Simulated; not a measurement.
# S12As12Ni12, a composed functional: a self-consistent calculation at fixed positions

Program: an electronic-structure code (development build), plane waves with its own PAW datasets. The cell is a slab in vacuum. It was generated, and needn't be a real material.

## Input

Lengths are in Å, energies in eV and positions fractional. Keys for the starting density, mixing and convergence are left out.

```yaml
crystal:
  lattice:
    - [5.620756, 0.0, 0.0]
    - [-0.014515, -7.951101, 0.0]
    - [0.0, 0.0, 28.23232656]
  atoms:
    - { symbol: S, position: [0.62752, 0.465058, 0.34494451] }
    - { symbol: S, position: [0.663152, 0.9602, 0.48330394] }
    - { symbol: S, position: [0.677324, 0.479215, 0.62279627] }
    - { symbol: S, position: [0.355948, 0.811813, 0.30217495] }
    - { symbol: S, position: [0.356561, 0.339374, 0.441598] }
    - { symbol: S, position: [0.356955, 0.816455, 0.57938972] }
    - { symbol: S, position: [0.867364, 0.853128, 0.37187549] }
    - { symbol: S, position: [0.861199, 0.364148, 0.50930647] }
    - { symbol: S, position: [0.863304, 0.891176, 0.65165427] }
    - { symbol: S, position: [0.133588, 0.200345, 0.32935938] }
    - { symbol: S, position: [0.147835, 0.721106, 0.4682747] }
    - { symbol: S, position: [0.155887, 0.234299, 0.61089115] }
    - { symbol: As, position: [0.386911, 0.966313, 0.4174304] }
    - { symbol: As, position: [0.422421, 0.474046, 0.55549331] }
    - { symbol: As, position: [0.39481, 0.994479, 0.69892669] }
    - { symbol: As, position: [0.59921, 0.058198, 0.3028998] }
    - { symbol: As, position: [0.584267, 0.564498, 0.44202125] }
    - { symbol: As, position: [0.589413, 0.063319, 0.58246653] }
    - { symbol: As, position: [0.095846, 0.626232, 0.37236802] }
    - { symbol: As, position: [0.110416, 0.122722, 0.51285469] }
    - { symbol: As, position: [0.107057, 0.641895, 0.65208851] }
    - { symbol: As, position: [0.907905, 0.209756, 0.39877944] }
    - { symbol: As, position: [0.925975, 0.729737, 0.53522284] }
    - { symbol: As, position: [0.929816, 0.24441, 0.67727411] }
    - { symbol: Ni, position: [0.98336, 0.946036, 0.30107331] }
    - { symbol: Ni, position: [0.008356, 0.457521, 0.44250111] }
    - { symbol: Ni, position: [0.988116, 0.982401, 0.5789276] }
    - { symbol: Ni, position: [0.997438, 0.455238, 0.30410197] }
    - { symbol: Ni, position: [0.984016, 0.949354, 0.4427461] }
    - { symbol: Ni, position: [0.020049, 0.469002, 0.57878061] }
    - { symbol: Ni, position: [0.518362, 0.201722, 0.37065643] }
    - { symbol: Ni, position: [0.512105, 0.719637, 0.5108584] }
    - { symbol: Ni, position: [0.504519, 0.224785, 0.65392682] }
    - { symbol: Ni, position: [0.480785, 0.699805, 0.37231311] }
    - { symbol: Ni, position: [0.493317, 0.243401, 0.50963342] }
    - { symbol: Ni, position: [0.500974, 0.736385, 0.64859098] }
kpoints:
  mp_grid: { grid: [3, 3, 1], shift: [0.0, 0.0, 0.0] }
magnetization:
  spin_polarized: false
scf:
  occupations: { method: fermi_dirac, width: 0.0416 }
  lower_state_search: "off"
hamiltonian:
  pseudopotentials: { kind: paw }
  xc: { exchange: slater, correlation: pbe }
efield:
  axis: 3
  dipole_correction: true
basis:
  ecutwfc: 420
```

## Result

- Free energy: -135997.8754 eV per cell, -3777.7188 eV per atom (its zero depends on the PAW datasets)
- Energy extrapolated to zero smearing: -135997.8174 eV per cell
- Valence electrons: 468
- k-points at the start of the run: 5
- Spin: not polarised

Electrons near each atom are the smooth valence density's integral over a sphere (radii in Å: S 1.32, As 1.40, Ni 1.38). The spheres may overlap, only waves up to 11 Å⁻¹ are summed, and the values aren't ionic charges.

| Atom | Electrons |
|---|---|
| S 1 | 5.29 |
| S 2 | 5.44 |
| S 3 | 5.32 |
| S 4 | 5.25 |
| S 5 | 5.57 |
| S 6 | 5.42 |
| S 7 | 5.47 |
| S 8 | 5.44 |
| S 9 | 5.22 |
| S 10 | 5.30 |
| S 11 | 5.52 |
| S 12 | 5.45 |
| As 13 | 14.00 |
| As 14 | 14.14 |
| As 15 | 13.72 |
| As 16 | 14.01 |
| As 17 | 14.25 |
| As 18 | 14.01 |
| As 19 | 14.25 |
| As 20 | 14.12 |
| As 21 | 13.86 |
| As 22 | 14.08 |
| As 23 | 14.12 |
| As 24 | 13.83 |
| Ni 25 | 17.68 |
| Ni 26 | 18.16 |
| Ni 27 | 18.06 |
| Ni 28 | 17.36 |
| Ni 29 | 18.34 |
| Ni 30 | 18.08 |
| Ni 31 | 17.99 |
| Ni 32 | 18.15 |
| Ni 33 | 17.76 |
| Ni 34 | 18.17 |
| Ni 35 | 18.09 |
| Ni 36 | 17.78 |

Long-wave Fourier components of the smooth valence density, as the integral over the cell of the density times exp(-iG·r), in electrons:

| h k l | d, Å | Re | Im |
|---|---|---|---|
| 0 0 1 | 28.232 | -341 | -21.6 |
| 0 0 2 | 14.116 | 85.0 | 12.5 |
| 0 0 3 | 9.411 | 75.9 | 11.9 |
| 0 1 0 | 7.951 | 19.8 | -2.90 |
| 0 1 1 | 7.653 | 1.59 | -0.14 |
| 0 1 -1 | 7.653 | -8.26 | -1.37 |
| 0 0 4 | 7.058 | -60.2 | -15.0 |
| 0 1 2 | 6.928 | -25.1 | 4.89 |
| 0 1 -2 | 6.928 | -17.1 | 8.10 |
| 0 1 3 | 6.074 | 15.9 | -3.66 |
| 0 1 -3 | 6.074 | 16.9 | -7.23 |
| 0 0 5 | 5.646 | -20.4 | -2.48 |
| 1 0 0 | 5.621 | 1.72 | -3.80 |
| 1 0 1 | 5.513 | 9.54 | -18.5 |

This state isn't known to be the ground state. Spin polarisation was switched off, and a magnetic state may lie much lower.
